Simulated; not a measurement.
# TbZn, a composed functional: a self-consistent calculation at fixed positions

Program: an electronic-structure code (development build), plane waves with its own PAW datasets. The cell is a known structure type with other elements put in, at an estimated volume. It was generated, and needn't be a real material.

## Input

Lengths are in Å, energies in eV and positions fractional. Keys for the starting density, mixing and convergence are left out.

```yaml
crystal:
  lattice:
    - [3.400057, 0.0, 0.0]
    - [0.0, 3.400057, 0.0]
    - [0.0, 0.0, 3.400057]
  atoms:
    - { symbol: Tb, position: [0.5, 0.5, 0.5] }
    - { symbol: Zn, position: [0.0, 0.0, 0.0] }
kpoints:
  mp_grid: { grid: [5, 5, 5], shift: [0.5, 0.5, 0.5] }
magnetization:
  spin_polarized: false
scf:
  occupations: { method: fermi_dirac, width: 0.0378 }
  lower_state_search: standard
hamiltonian:
  pseudopotentials: { kind: paw }
  xc: { exchange: r2scan, correlation: pbe }
basis:
  ecutwfc: 500
```

## Result

- Free energy: -13275.6651 eV per cell, -6637.8326 eV per atom (its zero depends on the PAW datasets)
- Valence electrons: 31
- Spin: not polarised

Electrons near each atom are the smooth valence density's integral over a sphere (radii in Å: Tb 1.40, Zn 1.40). The spheres may overlap, only waves up to 11 Å⁻¹ are summed, and the values aren't ionic charges.

| Atom | Electrons |
|---|---|
| Tb 1 | 16.85 |
| Zn 2 | 11.48 |

Long-wave Fourier components of the smooth valence density, as its integral over the cell times exp(-iG·r), in electrons:

| h k l | d, Å | Re | Im |
|---|---|---|---|
| 0 0 1 | 3.400 | -3.56 | 0.00 |
| 0 1 0 | 3.400 | -3.56 | 0.00 |
| 1 0 0 | 3.400 | -3.56 | 0.00 |
| 0 1 1 | 2.404 | 16.8 | 0.00 |
| 0 1 -1 | 2.404 | 16.8 | 0.00 |
| 1 0 1 | 2.404 | 16.8 | 0.00 |
| 1 0 -1 | 2.404 | 16.8 | 0.00 |
| 1 1 0 | 2.404 | 16.8 | 0.00 |
| 1 -1 0 | 2.404 | 16.8 | 0.00 |
| 1 1 1 | 1.963 | -1.39 | 0.00 |
| 1 1 -1 | 1.963 | -1.39 | 0.00 |
| 1 -1 1 | 1.963 | -1.39 | 0.00 |
| 1 -1 -1 | 1.963 | -1.39 | 0.00 |
| 0 0 2 | 1.700 | 11.4 | 0.00 |

This state isn't known to be the ground state.
